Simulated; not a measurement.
# Mn2V2O6, PBE: a self-consistent calculation at fixed positions

Program: an electronic-structure code (development build), plane waves with its own PAW datasets. The cell is a known structure type with other elements put in, at an estimated volume. It was generated, and needn't be a real material. It carries a charge of +1 e.

## Input

Lengths are in Å, energies in eV and positions fractional. Keys for the starting density, mixing and convergence are left out.

```yaml
crystal:
  lattice:
    - [2.62449687, 4.54575959, 0.0]
    - [-2.62449687, 4.54575959, 0.0]
    - [-2.62449687, 1.51525015, 4.60526811]
  atoms:
    - { symbol: Mn, position: [0.27616, 0.44768, 0.82848] }
    - { symbol: Mn, position: [0.77616, 0.44768, 0.32848] }
    - { symbol: V, position: [0.0, 0.0, 0.0] }
    - { symbol: V, position: [0.5, 0.0, 0.5] }
    - { symbol: O, position: [0.1235, 0.1558, 0.1902] }
    - { symbol: O, position: [0.7207, 0.9333, 0.1902] }
    - { symbol: O, position: [0.346, 0.5305, 0.1902] }
    - { symbol: O, position: [0.2207, 0.1558, 0.6902] }
    - { symbol: O, position: [0.846, 0.9333, 0.6902] }
    - { symbol: O, position: [0.6235, 0.5305, 0.6902] }
kpoints:
  mp_grid: { grid: [4, 5, 4], shift: [0.5, 0.5, 0.5] }
magnetization:
  spin_polarized: true
  magnetic_field: 6.13
scf:
  occupations: { method: fermi_dirac }
hamiltonian:
  pseudopotentials: { kind: paw }
  xc: pbe
total_charge: 1
basis:
  ecutwfc: 420
```

## Result

- Free energy: -17042.3291 eV per cell, -1704.2329 eV per atom (its zero depends on the PAW datasets)
- Energy extrapolated to zero smearing: -17042.2488 eV per cell
- Valence electrons: 91
- k-points at the start of the run: 40
- Spin: collinear
- Total spin moment of the cell: about 11.0 μB

Electrons near each atom are the smooth valence density's integral over a sphere (radii in Å: Mn 1.40, V 1.40, O 0.95). The spheres may overlap, only waves up to 11 Å⁻¹ are summed, and the values aren't ionic charges. The spin moments are the program's own, from other spheres that don't overlap.

| Atom | Electrons | Spin moment, μB |
|---|---|---|
| Mn 1 | 13.96 | 3.93 |
| Mn 2 | 13.96 | 3.93 |
| V 3 | 12.87 | 0.80 |
| V 4 | 12.87 | 0.80 |
| O 5 | 5.64 | -0.01 |
| O 6 | 5.64 | -0.01 |
| O 7 | 5.64 | -0.01 |
| O 8 | 5.64 | -0.01 |
| O 9 | 5.64 | -0.01 |
| O 10 | 5.64 | -0.01 |

Long-wave Fourier components of the smooth valence density, as the integral over the cell of the density times exp(-iG·r), in electrons:

| h k l | d, Å | Re | Im |
|---|---|---|---|
| 0 1 0 | 3.797 | 1.90 | -9.74 |
| 1 0 -1 | 3.797 | 1.90 | -9.74 |
| 1 1 1 | 3.797 | 1.90 | 9.74 |
| 1 1 -1 | 2.750 | 26.3 | 13.4 |
| 0 1 2 | 2.750 | 26.3 | -13.4 |
| 1 0 1 | 2.750 | 26.3 | -13.4 |
| 1 -1 -1 | 2.624 | 22.6 | 0.00 |
| 1 2 1 | 2.624 | 22.6 | 0.00 |
| 2 1 0 | 2.624 | 22.6 | 0.00 |
| 0 0 2 | 2.303 | -11.9 | -0.35 |
| 1 -1 0 | 2.280 | 14.9 | 5.93 |
| 1 -1 -2 | 2.280 | -14.9 | 5.93 |
| 1 2 0 | 2.280 | -14.9 | 5.93 |
| 2 1 1 | 2.280 | -14.9 | -5.93 |

This state isn't known to be the ground state.
